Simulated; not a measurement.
# NCPSH3, a composed functional: a self-consistent calculation at fixed positions

Program: an electronic-structure code (development build), plane waves with its own PAW datasets. The system is an isolated atom, molecule or cluster in a periodic box.

## Input

Lengths are in Å, energies in eV and positions fractional. Keys for the starting density, mixing and convergence are left out.

```yaml
crystal:
  lattice:
    - [13.472081, 0.0, 0.0]
    - [0.0, 11.638587, 0.0]
    - [0.0, 0.0, 10.887433]
  atoms:
    - { symbol: "N", position: [0.624822972, 0.453121245, 0.464574145], spin: 0.0 }
    - { symbol: C, position: [0.560620016, 0.423677442, 0.565183665], spin: 1.0 }
    - { symbol: P, position: [0.452926094, 0.47921223, 0.576920561], spin: 0.0 }
    - { symbol: S, position: [0.404444755, 0.609848221, 0.455876143], spin: 0.0 }
    - { symbol: H, position: [0.677187712, 0.390151779, 0.454451488], spin: 0.0 }
    - { symbol: H, position: [0.663190239, 0.522949905, 0.490626746], spin: 0.0 }
    - { symbol: H, position: [0.322812288, 0.557011235, 0.423079439], spin: 0.0 }
kpoints:
  mp_grid: { grid: [1, 1, 1], shift: [0.0, 0.0, 0.0] }
magnetization:
  spin_polarized: true
scf:
  occupations: { method: fermi_dirac }
hamiltonian:
  pseudopotentials: { kind: paw }
  xc: { exchange: rpbe, correlation: lda }
basis:
  ecutwfc: 420
```

## Result

- Free energy: -2393.8940 eV per cell, -341.9849 eV per atom (its zero depends on the PAW datasets)
- Energy extrapolated to zero smearing: -2393.8843 eV per cell
- Valence electrons: 23
- k-points at the start of the run: 1
- Spin: collinear
- Total spin moment of the cell: about 1.0 μB

Electrons near each atom are the smooth valence density's integral over a sphere (radii in Å: N 1.02, C 1.06, P 1.39, S 1.32, H 0.66). The spheres may overlap, only waves up to 11 Å⁻¹ are summed, and the values aren't ionic charges. The spin moments are the program's own, from other spheres that don't overlap.

| Atom | Electrons | Spin moment, μB |
|---|---|---|
| N 1 | 5.45 | 0.06 |
| C 2 | 4.21 | 0.22 |
| P 3 | 5.21 | 0.02 |
| S 4 | 5.59 | 0.01 |
| H 5 | 0.96 | 0.01 |
| H 6 | 0.99 | 0.00 |
| H 7 | 0.81 | 0.00 |

Long-wave Fourier components of the smooth valence density, as its integral over the cell times exp(-iG·r), in electrons:

| h k l | d, Å | Re | Im |
|---|---|---|---|
| 1 0 0 | 13.472 | -17.9 | 0.94 |
| 0 1 0 | 11.639 | -19.6 | -0.33 |
| 0 0 1 | 10.887 | -20.3 | 0.39 |
| 1 1 0 | 8.807 | 19.3 | -1.01 |
| 1 -1 0 | 8.807 | 11.1 | -1.72 |
| 1 0 1 | 8.468 | 15.6 | -2.22 |
| 1 0 -1 | 8.468 | 15.8 | -0.15 |
| 0 1 1 | 7.951 | 19.0 | -0.28 |
| 0 1 -1 | 7.951 | 15.7 | 0.85 |
| 1 1 1 | 6.847 | -18.6 | 1.59 |
| 1 1 -1 | 6.847 | -15.6 | 0.93 |
| 1 -1 1 | 6.847 | -8.30 | 3.73 |
| 1 -1 -1 | 6.847 | -11.0 | -0.04 |
| 2 0 0 | 6.736 | 6.57 | -0.73 |

This state isn't known to be the ground state.
